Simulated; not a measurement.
# S2Tl3LaO6, PBE: a self-consistent calculation at fixed positions

Program: an electronic-structure code (development build), plane waves with its own PAW datasets. The cell is a slab in vacuum. It was generated, and needn't be a real material.

## Input

Lengths are in Å, energies in eV and positions fractional. Keys for the starting density, mixing and convergence are left out.

```yaml
crystal:
  lattice:
    - [5.792673, 0.0, 0.0]
    - [0.001162, -7.351828, 0.0]
    - [0.0, 0.0, 14.073668]
  atoms:
    - { symbol: S, position: [0.190145, 0.20265, 0.113135] }
    - { symbol: S, position: [0.161217, 0.807583, 0.345446] }
    - { symbol: Tl, position: [0.192067, 0.621017, 0.104139] }
    - { symbol: Tl, position: [0.196467, 0.391482, 0.352808] }
    - { symbol: La, position: [0.685295, 0.500963, 0.22788] }
    - { symbol: O, position: [0.174548, 0.273624, 0.004298] }
    - { symbol: O, position: [0.389164, 0.305382, 0.154324] }
    - { symbol: O, position: [0.984275, 0.289881, 0.15698] }
    - { symbol: O, position: [0.986164, 0.711043, 0.299881] }
    - { symbol: O, position: [0.671903, 0.712068, 0.0868] }
    - { symbol: O, position: [0.377887, 0.718683, 0.299142] }
    - { symbol: Tl, position: [0.690451, 0.99409, 0.229635] }
kpoints:
  mp_grid: { grid: [3, 3, 1], shift: [0.0, 0.0, 0.0] }
magnetization:
  spin_polarized: false
scf:
  occupations: { method: fermi_dirac }
  lower_state_search: "off"
hamiltonian:
  pseudopotentials: { kind: paw }
  xc: pbe
basis:
  ecutwfc: 420
```

## Result

- Free energy: -45787.0603 eV per cell, -3815.5884 eV per atom (its zero depends on the PAW datasets)
- Energy extrapolated to zero smearing: -45786.9819 eV per cell
- Valence electrons: 98
- k-points at the start of the run: 5
- Spin: not polarised

Electrons near each atom are the smooth valence density's integral over a sphere (radii in Å: S 1.32, Tl 1.40, La 1.40, O 0.95). The spheres may overlap, only waves up to 11 Å⁻¹ are summed, and the values aren't ionic charges.

| Atom | Electrons |
|---|---|
| S 1 | 8.18 |
| S 2 | 7.69 |
| Tl 3 | 11.16 |
| Tl 4 | 11.16 |
| La 5 | 8.15 |
| O 6 | 5.66 |
| O 7 | 5.93 |
| O 8 | 5.93 |
| O 9 | 6.07 |
| O 10 | 5.37 |
| O 11 | 5.83 |
| Tl 12 | 11.12 |

Long-wave Fourier components of the smooth valence density, as its integral over the cell times exp(-iG·r), in electrons:

| h k l | d, Å | Re | Im |
|---|---|---|---|
| 0 0 1 | 14.074 | 20.9 | -73.0 |
| 0 1 0 | 7.352 | -19.3 | 1.37 |
| 0 0 2 | 7.037 | -25.6 | -14.9 |
| 0 1 1 | 6.516 | 0.71 | 6.36 |
| 0 1 -1 | 6.516 | -8.76 | -18.8 |
| 1 0 0 | 5.793 | 7.11 | -17.4 |
| 1 0 1 | 5.357 | -6.07 | -4.27 |
| 1 0 -1 | 5.357 | 6.53 | 0.68 |
| 0 1 2 | 5.083 | -7.16 | -4.47 |
| 0 1 -2 | 5.083 | 4.93 | -8.60 |
| 0 0 3 | 4.691 | 3.95 | -3.12 |
| 1 1 0 | 4.550 | -13.8 | 10.9 |
| 1 -1 0 | 4.550 | 4.39 | 19.0 |
| 1 0 2 | 4.472 | 11.5 | -8.45 |

This state isn't known to be the ground state.
